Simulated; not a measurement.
# TeCs2I6, PBE: a self-consistent calculation at fixed positions

Program: an electronic-structure code (development build), plane waves with its own PAW datasets. The cell is a known structure type with other elements put in, then strained and with its atoms displaced. It was generated, and needn't be a real material.

## Input

Lengths are in Å, energies in eV and positions fractional. Keys for the starting density, mixing and convergence are left out.

```yaml
crystal:
  lattice:
    - [-0.147198, 6.013696, 5.852302]
    - [5.76254, -0.088085, 5.793189]
    - [5.606691, 5.798735, 0.067763]
  atoms:
    - { symbol: Te, position: [0.016221, 0.011079, 0.996124] }
    - { symbol: Cs, position: [0.215594, 0.208466, 0.277066] }
    - { symbol: Cs, position: [0.753611, 0.684176, 0.774375] }
    - { symbol: I, position: [0.755089, 0.224538, 0.260706] }
    - { symbol: I, position: [0.236619, 0.771837, 0.24104] }
    - { symbol: I, position: [0.244369, 0.784155, 0.748868] }
    - { symbol: I, position: [0.695101, 0.276675, 0.792577] }
    - { symbol: I, position: [0.18689, 0.281531, 0.744505] }
    - { symbol: I, position: [0.774936, 0.766383, 0.201185] }
kpoints:
  mp_grid: { grid: [3, 3, 3], shift: [0.0, 0.0, 0.0] }
magnetization:
  spin_polarized: false
scf:
  occupations: { method: fermi_dirac }
  lower_state_search: "off"
hamiltonian:
  pseudopotentials: { kind: paw }
  xc: pbe
basis:
  ecutwfc: 420
```

## Result

- Free energy: -63404.6841 eV per cell, -7044.9649 eV per atom (its zero depends on the PAW datasets)
- Energy extrapolated to zero smearing: -63404.6837 eV per cell
- Valence electrons: 136
- k-points at the start of the run: 14
- Spin: not polarised

Electrons near each atom are the smooth valence density's integral over a sphere (radii in Å: Te 1.40, Cs 1.40, I 1.40). The spheres may overlap, only waves up to 11 Å⁻¹ are summed, and the values aren't ionic charges.

| Atom | Electrons |
|---|---|
| Te 1 | 14.10 |
| Cs 2 | 6.69 |
| Cs 3 | 6.69 |
| I 4 | 15.14 |
| I 5 | 15.11 |
| I 6 | 15.15 |
| I 7 | 15.09 |
| I 8 | 15.20 |
| I 9 | 15.13 |

Long-wave Fourier components of the smooth valence density, as the integral over the cell of the density times exp(-iG·r), in electrons:

| h k l | d, Å | Re | Im |
|---|---|---|---|
| 1 0 0 | 6.891 | 21.0 | -0.85 |
| 0 1 0 | 6.801 | 16.7 | -1.23 |
| 1 1 1 | 6.666 | 21.0 | -1.83 |
| 0 0 1 | 6.565 | 21.5 | 0.59 |
| 1 0 1 | 5.943 | 28.4 | 4.06 |
| 1 1 0 | 5.788 | 30.8 | -5.73 |
| 0 1 1 | 5.753 | 28.2 | -7.91 |
| 1 -1 0 | 4.245 | -4.29 | -6.14 |
| 2 1 1 | 4.192 | -2.48 | -11.2 |
| 0 1 -1 | 4.102 | -4.50 | 12.7 |
| 1 2 1 | 4.085 | -5.55 | 0.38 |
| 1 0 -1 | 4.075 | -4.87 | 8.93 |
| 1 1 2 | 4.030 | -4.68 | 13.0 |
| 2 0 1 | 3.639 | 22.0 | 2.49 |

This state isn't known to be the ground state.
